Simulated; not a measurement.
# TiNaO2, PBE +U: a self-consistent calculation at fixed positions

Program: an electronic-structure code (development build), plane waves with its own PAW datasets. The cell is a known structure type with other elements put in, then strained and with its atoms displaced. It was generated, and needn't be a real material.

## Input

Lengths are in Å, energies in eV and positions fractional. Keys for the starting density, mixing and convergence are left out.

```yaml
crystal:
  lattice:
    - [1.550918, 2.645864, -0.001968]
    - [-1.548971, 2.64474, -0.004463]
    - [-1.544685, 0.87386, 6.053467]
  atoms:
    - { symbol: Ti, position: [0.023678, 0.974059, 0.998094] }
    - { symbol: Na, position: [0.502188, 0.002636, 0.499001] }
    - { symbol: O, position: [0.254037, 0.453488, 0.821831] }
    - { symbol: O, position: [0.733945, 0.544131, 0.180053] }
kpoints:
  mp_grid: { grid: [7, 7, 3], shift: [0.0, 0.0, 0.0] }
magnetization:
  spin_polarized: true
scf:
  occupations: { method: fermi_dirac }
hamiltonian:
  pseudopotentials: { kind: paw }
  xc: pbe
  hubbard:
    projectors: all-electron-ortho-atomic
    sites: [{ species: Ti, l: d, u: 5.73, j: 0.96 }]
basis:
  ecutwfc: 420
```

## Result

- Free energy: -5122.2769 eV per cell, -1280.5692 eV per atom (its zero depends on the PAW datasets)
- Energy extrapolated to zero smearing: -5122.2769 eV per cell
- Valence electrons: 33
- k-points at the start of the run: 74
- Spin: collinear
- Total spin moment of the cell: about 1.0 μB

Electrons near each atom are the smooth valence density's integral over a sphere (radii in Å: Ti 1.40, Na 1.40, O 0.95). The spheres may overlap, only waves up to 11 Å⁻¹ are summed, and the values aren't ionic charges. The spin moments are the program's own, from other spheres that don't overlap.

| Atom | Electrons | Spin moment, μB |
|---|---|---|
| Ti 1 | 11.35 | 0.69 |
| Na 2 | 8.26 | 0.00 |
| O 3 | 5.75 | 0.01 |
| O 4 | 5.73 | 0.01 |

Eigenvalues of the Hubbard occupation matrices (spin up; spin down):

- Ti 1 3d: 0.10 0.10 0.20 0.24 0.99; 0.06 0.09 0.09 0.20 0.22

Long-wave Fourier components of the smooth valence density, as its integral over the cell times exp(-iG·r), in electrons:

| h k l | d, Å | Re | Im |
|---|---|---|---|
| 0 0 1 | 6.056 | 7.08 | 0.03 |
| 0 0 2 | 3.028 | 7.98 | 0.33 |
| 1 0 0 | 2.647 | -0.38 | -0.90 |
| 0 1 1 | 2.644 | -1.18 | 1.21 |
| 1 1 0 | 2.619 | -1.57 | 0.20 |
| 0 1 0 | 2.567 | 4.73 | 0.88 |
| 1 0 -1 | 2.566 | 4.97 | -1.48 |
| 1 1 1 | 2.538 | 4.69 | -0.29 |
| 1 0 1 | 2.305 | 17.9 | -0.61 |
| 0 1 2 | 2.301 | 17.5 | 1.01 |
| 1 1 -1 | 2.288 | 17.3 | 0.09 |
| 0 1 -1 | 2.156 | -4.85 | 0.88 |
| 1 0 -2 | 2.154 | -5.37 | -1.01 |
| 1 1 2 | 2.136 | -4.46 | 0.16 |

This state isn't known to be the ground state.
